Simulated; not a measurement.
# AuPtRb2F6, PBE: a self-consistent calculation at fixed positions

Program: an electronic-structure code (development build), plane waves with its own PAW datasets. The cell is a known structure type with other elements put in, at an estimated volume. It was generated, and needn't be a real material.

## Input

Lengths are in Å, energies in eV and positions fractional. Keys for the starting density, mixing and convergence are left out.

```yaml
crystal:
  lattice:
    - [0.0, 4.252521, 4.252521]
    - [4.252521, 0.0, 4.252521]
    - [4.252521, 4.252521, 0.0]
  atoms:
    - { symbol: Au, position: [0.5, 0.5, 0.5] }
    - { symbol: Pt, position: [0.0, 0.0, 0.0] }
    - { symbol: Rb, position: [0.25, 0.25, 0.25] }
    - { symbol: Rb, position: [0.75, 0.75, 0.75] }
    - { symbol: F, position: [0.766, 0.234, 0.234] }
    - { symbol: F, position: [0.234, 0.766, 0.234] }
    - { symbol: F, position: [0.234, 0.766, 0.766] }
    - { symbol: F, position: [0.766, 0.234, 0.766] }
    - { symbol: F, position: [0.234, 0.234, 0.766] }
    - { symbol: F, position: [0.766, 0.766, 0.234] }
kpoints:
  mp_grid: { grid: [4, 4, 4], shift: [0.0, 0.0, 0.0] }
magnetization:
  spin_polarized: false
scf:
  occupations: { method: gaussian, width: 0.0718 }
  lower_state_search: "off"
hamiltonian:
  pseudopotentials: { kind: paw }
  xc: pbe
basis:
  ecutwfc: 420
```

## Result

- Free energy: -37056.2173 eV per cell, -3705.6217 eV per atom (its zero depends on the PAW datasets)
- Energy extrapolated to zero smearing: -37056.2160 eV per cell
- Valence electrons: 97
- k-points at the start of the run: 8
- Spin: not polarised

Electrons near each atom are the smooth valence density's integral over a sphere (radii in Å: Au 1.40, Pt 1.40, Rb 1.40, F 0.96). The spheres may overlap, only waves up to 11 Å⁻¹ are summed, and the values aren't ionic charges.

| Atom | Electrons |
|---|---|
| Au 1 | 17.77 |
| Pt 2 | 17.48 |
| Rb 3 | 7.47 |
| Rb 4 | 7.47 |
| F 5 | 6.72 |
| F 6 | 6.72 |
| F 7 | 6.72 |
| F 8 | 6.72 |
| F 9 | 6.72 |
| F 10 | 6.72 |

Long-wave Fourier components of the smooth valence density, as its integral over the cell times exp(-iG·r), in electrons:

| h k l | d, Å | Re | Im |
|---|---|---|---|
| 0 0 1 | 4.910 | 2.71 | 0.00 |
| 0 1 0 | 4.910 | 2.71 | 0.00 |
| 1 0 0 | 4.910 | 2.71 | 0.00 |
| 1 1 1 | 4.910 | 2.71 | 0.00 |
| 0 1 1 | 4.253 | 29.3 | 0.00 |
| 1 0 1 | 4.253 | 29.3 | 0.00 |
| 1 1 0 | 4.253 | 29.3 | 0.00 |
| 0 1 -1 | 3.007 | 20.4 | 0.00 |
| 1 0 -1 | 3.007 | 20.4 | 0.00 |
| 1 1 2 | 3.007 | 20.4 | 0.00 |
| 1 2 1 | 3.007 | 20.4 | 0.00 |
| 1 -1 0 | 3.007 | 20.4 | 0.00 |
| 2 1 1 | 3.007 | 20.4 | 0.00 |
| 0 1 2 | 2.564 | -1.90 | 0.00 |

This state isn't known to be the ground state.
